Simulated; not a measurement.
# Fe7Cl16, BLYP: a self-consistent calculation at fixed positions

Program: an electronic-structure code (development build), plane waves with its own PAW datasets. The cell is a crystal's, with a point defect. It was generated, and needn't be a real material.

## Input

Lengths are in Å, energies in eV and positions fractional. Keys for the starting density, mixing and convergence are left out.

```yaml
crystal:
  lattice:
    - [3.591625, 6.233163, 0.00595]
    - [-3.57683, 6.230116, 5.750605]
    - [3.600272, -6.232659, 5.768012]
  atoms:
    - { symbol: Fe, position: [0.003854, 0.98874, 0.997134] }
    - { symbol: Fe, position: [0.005902, 0.496811, 0.505436] }
    - { symbol: Fe, position: [0.999791, 0.747205, 0.2508] }
    - { symbol: Fe, position: [0.004375, 0.248676, 0.75721] }
    - { symbol: Fe, position: [0.492031, 0.002716, 0.996483] }
    - { symbol: Fe, position: [0.504136, 0.496442, 0.501444] }
    - { symbol: Fe, position: [0.496161, 0.758008, 0.246693] }
    - { symbol: Cl, position: [0.167204, 0.205302, 0.036969] }
    - { symbol: Cl, position: [0.162928, 0.699645, 0.53809] }
    - { symbol: Cl, position: [0.16814, 0.953651, 0.290418] }
    - { symbol: Cl, position: [0.172678, 0.453716, 0.790578] }
    - { symbol: Cl, position: [0.664003, 0.202786, 0.039787] }
    - { symbol: Cl, position: [0.672523, 0.700583, 0.537324] }
    - { symbol: Cl, position: [0.670789, 0.958402, 0.292128] }
    - { symbol: Cl, position: [0.666456, 0.455152, 0.788842] }
    - { symbol: Cl, position: [0.334263, 0.544674, 0.216258] }
    - { symbol: Cl, position: [0.330339, 0.04677, 0.714554] }
    - { symbol: Cl, position: [0.332061, 0.290437, 0.459624] }
    - { symbol: Cl, position: [0.342011, 0.799581, 0.966912] }
    - { symbol: Cl, position: [0.830188, 0.549986, 0.210831] }
    - { symbol: Cl, position: [0.837851, 0.044367, 0.712801] }
    - { symbol: Cl, position: [0.838424, 0.296995, 0.463511] }
    - { symbol: Cl, position: [0.84215, 0.797288, 0.970369] }
kpoints:
  mp_grid: { grid: [3, 2, 2], shift: [0.5, 0.0, 0.0] }
magnetization:
  spin_polarized: false
scf:
  occupations: { method: methfessel_paxton, width: 0.0141 }
  lower_state_search: "off"
hamiltonian:
  pseudopotentials: { kind: paw }
  xc: blyp
basis:
  ecutwfc: 420
```

## Result

- Free energy: -48780.4546 eV per cell, -2120.8893 eV per atom (its zero depends on the PAW datasets)
- Energy extrapolated to zero smearing: -48780.4541 eV per cell
- Valence electrons: 224
- k-points at the start of the run: 8
- Spin: not polarised

Electrons near each atom are the smooth valence density's integral over a sphere (radii in Å: Fe 1.40, Cl 1.28). The spheres may overlap, only waves up to 11 Å⁻¹ are summed, and the values aren't ionic charges.

| Atom | Electrons |
|---|---|
| Fe 1 | 15.22 |
| Fe 2 | 15.25 |
| Fe 3 | 15.28 |
| Fe 4 | 15.19 |
| Fe 5 | 15.25 |
| Fe 6 | 15.19 |
| Fe 7 | 15.25 |
| Cl 8 | 6.16 |
| Cl 9 | 6.16 |
| Cl 10 | 6.16 |
| Cl 11 | 6.12 |
| Cl 12 | 6.12 |
| Cl 13 | 6.16 |
| Cl 14 | 6.15 |
| Cl 15 | 6.12 |
| Cl 16 | 6.16 |
| Cl 17 | 6.13 |
| Cl 18 | 6.12 |
| Cl 19 | 6.19 |
| Cl 20 | 6.16 |
| Cl 21 | 6.12 |
| Cl 22 | 6.16 |
| Cl 23 | 6.17 |

Long-wave Fourier components of the smooth valence density, as its integral over the cell times exp(-iG·r), in electrons:

| h k l | d, Å | Re | Im |
|---|---|---|---|
| 0 0 1 | 8.468 | 0.92 | -14.3 |
| 0 1 0 | 8.436 | 0.72 | 14.9 |
| 1 1 -1 | 6.232 | -14.7 | -1.15 |
| 1 0 0 | 6.223 | 14.8 | -2.08 |
| 0 1 -1 | 6.220 | 14.2 | 1.54 |
| 1 1 0 | 6.106 | -1.37 | -13.6 |
| 1 0 -1 | 6.097 | -0.73 | -15.8 |
| 0 1 1 | 5.759 | 105 | 0.45 |
| 1 1 -2 | 4.362 | -0.81 | 12.9 |
| 1 0 1 | 4.359 | 0.13 | 12.8 |
| 1 2 -1 | 4.356 | 1.51 | 14.5 |
| 1 -1 0 | 4.347 | 0.04 | 10.5 |
| 0 0 2 | 4.234 | 13.3 | 0.89 |
| 1 1 1 | 4.234 | 13.6 | -0.76 |

This state isn't known to be the ground state.
